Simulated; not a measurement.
# Tm8Ge8In2Ni4, PBE: a self-consistent calculation at fixed positions

Program: an electronic-structure code (development build), plane waves with its own PAW datasets. The cell is a crystal's, with a point defect. It was generated, and needn't be a real material.

## Input

Lengths are in Å, energies in eV and positions fractional. Keys for the starting density, mixing and convergence are left out.

```yaml
crystal:
  lattice:
    - [0.003757, 8.713687, -0.073762]
    - [7.812427, -2.17499, 0.101377]
    - [2.190503, 0.059175, -6.733634]
  atoms:
    - { symbol: Tm, position: [0.215582, 0.825419, 0.394538] }
    - { symbol: Tm, position: [0.703899, 0.837213, 0.391532] }
    - { symbol: Tm, position: [0.293051, 0.178684, 0.604712] }
    - { symbol: Ge, position: [0.795386, 0.181462, 0.602619] }
    - { symbol: Tm, position: [0.1773, 0.68777, 0.927957] }
    - { symbol: Tm, position: [0.670798, 0.695099, 0.938243] }
    - { symbol: Tm, position: [0.318396, 0.302536, 0.054941] }
    - { symbol: Tm, position: [0.829, 0.303179, 0.065849] }
    - { symbol: In, position: [0.999196, 0.994275, 0.99915] }
    - { symbol: In, position: [0.497912, 0.002348, 0.005255] }
    - { symbol: Ge, position: [0.107248, 0.3955, 0.729649] }
    - { symbol: Tm, position: [0.598483, 0.399343, 0.738974] }
    - { symbol: Ge, position: [0.411438, 0.612577, 0.271919] }
    - { symbol: Ge, position: [0.906174, 0.597798, 0.270518] }
    - { symbol: Ge, position: [0.035318, 0.135331, 0.336437] }
    - { symbol: Ge, position: [0.535464, 0.126284, 0.341213] }
    - { symbol: Ge, position: [0.46309, 0.859969, 0.651456] }
    - { symbol: Ge, position: [0.969354, 0.876099, 0.655835] }
    - { symbol: Ni, position: [0.108621, 0.436688, 0.35024] }
    - { symbol: Ni, position: [0.617484, 0.443542, 0.365643] }
    - { symbol: Ni, position: [0.392263, 0.571948, 0.636744] }
    - { symbol: Ni, position: [0.88845, 0.561955, 0.636714] }
kpoints:
  mp_grid: { grid: [2, 3, 3], shift: [0.0, 0.0, 0.0] }
magnetization:
  spin_polarized: false
scf:
  occupations: { method: fermi_dirac }
  lower_state_search: "off"
hamiltonian:
  pseudopotentials: { kind: paw }
  xc: pbe
basis:
  ecutwfc: 420
```

## Result

- Free energy: -172215.3172 eV per cell, -7827.9690 eV per atom (its zero depends on the PAW datasets)
- Energy extrapolated to zero smearing: -172213.8116 eV per cell
- Valence electrons: 394
- k-points at the start of the run: 10
- Spin: not polarised

Electrons near each atom are the smooth valence density's integral over a sphere (radii in Å: Tm 1.40, Ge 1.40, In 1.40, Ni 1.38). The spheres may overlap, only waves up to 11 Å⁻¹ are summed, and the values aren't ionic charges.

| Atom | Electrons |
|---|---|
| Tm 1 | 20.91 |
| Tm 2 | 20.92 |
| Tm 3 | 20.94 |
| Ge 4 | 12.57 |
| Tm 5 | 20.87 |
| Tm 6 | 20.89 |
| Tm 7 | 20.90 |
| Tm 8 | 20.89 |
| In 9 | 11.43 |
| In 10 | 11.49 |
| Ge 11 | 12.97 |
| Tm 12 | 21.26 |
| Ge 13 | 13.01 |
| Ge 14 | 12.99 |
| Ge 15 | 13.07 |
| Ge 16 | 13.06 |
| Ge 17 | 13.16 |
| Ge 18 | 13.06 |
| Ni 19 | 17.62 |
| Ni 20 | 17.65 |
| Ni 21 | 17.81 |
| Ni 22 | 17.63 |

Long-wave Fourier components of the smooth valence density, as its integral over the cell times exp(-iG·r), in electrons:

| h k l | d, Å | Re | Im |
|---|---|---|---|
| 1 0 0 | 8.353 | -10.2 | -4.50 |
| 0 1 0 | 7.456 | -46.1 | 2.80 |
| 0 0 1 | 6.756 | -37.7 | 2.52 |
| 1 -1 0 | 6.566 | 6.01 | -6.40 |
| 0 1 1 | 5.974 | -10.1 | -18.9 |
| 1 0 1 | 5.531 | 7.12 | -4.07 |
| 1 -1 -1 | 5.215 | -14.2 | -5.38 |
| 1 0 -1 | 5.013 | 0.56 | 12.6 |
| 1 1 0 | 4.912 | -0.39 | -7.23 |
| 1 1 1 | 4.568 | -0.06 | 11.1 |
| 0 1 -1 | 4.394 | 1.19 | 3.63 |
| 1 -1 1 | 4.326 | 10.7 | 13.7 |
| 2 -1 0 | 4.186 | -6.56 | 8.60 |
| 2 0 0 | 4.177 | -12.2 | -11.0 |

This state isn't known to be the ground state.
